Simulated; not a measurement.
# CoO2Ag2, r2SCAN: a self-consistent calculation at fixed positions

Program: an electronic-structure code (development build), plane waves with its own PAW datasets. The cell is a known structure type with other elements put in, then strained and with its atoms displaced. It was generated, and needn't be a real material.

## Input

Lengths are in Å, energies in eV and positions fractional. Keys for the starting density, mixing and convergence are left out.

```yaml
crystal:
  lattice:
    - [-0.004094, 2.902006, 0.005526]
    - [4.41856, -0.0062, 0.011077]
    - [2.195198, 1.438812, -4.786988]
  atoms:
    - { symbol: Co, position: [0.971722, 0.000595, 0.977526] }
    - { symbol: O, position: [0.318529, 0.8925, 0.276351] }
    - { symbol: O, position: [0.660466, 0.117818, 0.735224] }
    - { symbol: Ag, position: [0.354994, 0.38278, 0.275947] }
    - { symbol: Ag, position: [0.670752, 0.653529, 0.747202] }
kpoints:
  mp_grid: { grid: [6, 5, 4], shift: [0.5, 0.5, 0.5] }
magnetization:
  spin_polarized: false
scf:
  occupations: { method: fermi_dirac }
  lower_state_search: "off"
hamiltonian:
  pseudopotentials: { kind: paw }
  xc: r2scan
basis:
  ecutwfc: 500
```

## Result

- Free energy: -21472.6340 eV per cell, -4294.5268 eV per atom (its zero depends on the PAW datasets)
- Energy extrapolated to zero smearing: -21472.5623 eV per cell
- Valence electrons: 67
- k-points at the start of the run: 60
- Spin: not polarised

Electrons near each atom are the smooth valence density's integral over a sphere (radii in Å: Co 1.39, O 0.95, Ag 1.40). The spheres may overlap, only waves up to 11 Å⁻¹ are summed, and the values aren't ionic charges.

| Atom | Electrons |
|---|---|
| Co 1 | 17.44 |
| O 2 | 5.61 |
| O 3 | 5.77 |
| Ag 4 | 18.11 |
| Ag 5 | 18.22 |

Long-wave Fourier components of the smooth valence density, as its integral over the cell times exp(-iG·r), in electrons:

| h k l | d, Å | Re | Im |
|---|---|---|---|
| 0 0 1 | 4.795 | 10.5 | 2.29 |
| 0 1 0 | 4.021 | 2.23 | 1.97 |
| 0 1 1 | 4.005 | -0.72 | 5.35 |
| 1 0 0 | 2.780 | -5.11 | 2.94 |
| 1 0 1 | 2.775 | -13.8 | 6.47 |
| 0 1 -1 | 2.596 | 23.6 | -2.44 |
| 0 1 2 | 2.584 | 20.9 | -0.54 |
| 1 -1 0 | 2.429 | 24.8 | 2.01 |
| 1 1 1 | 2.422 | 23.1 | -2.00 |
| 0 0 2 | 2.398 | -16.8 | 6.63 |
| 0 2 1 | 2.209 | 35.1 | -5.02 |
| 1 1 0 | 2.167 | 6.61 | 2.83 |
| 1 -1 -1 | 2.167 | 9.17 | 0.40 |
| 1 -1 1 | 2.166 | 9.18 | 3.07 |

This state isn't known to be the ground state.
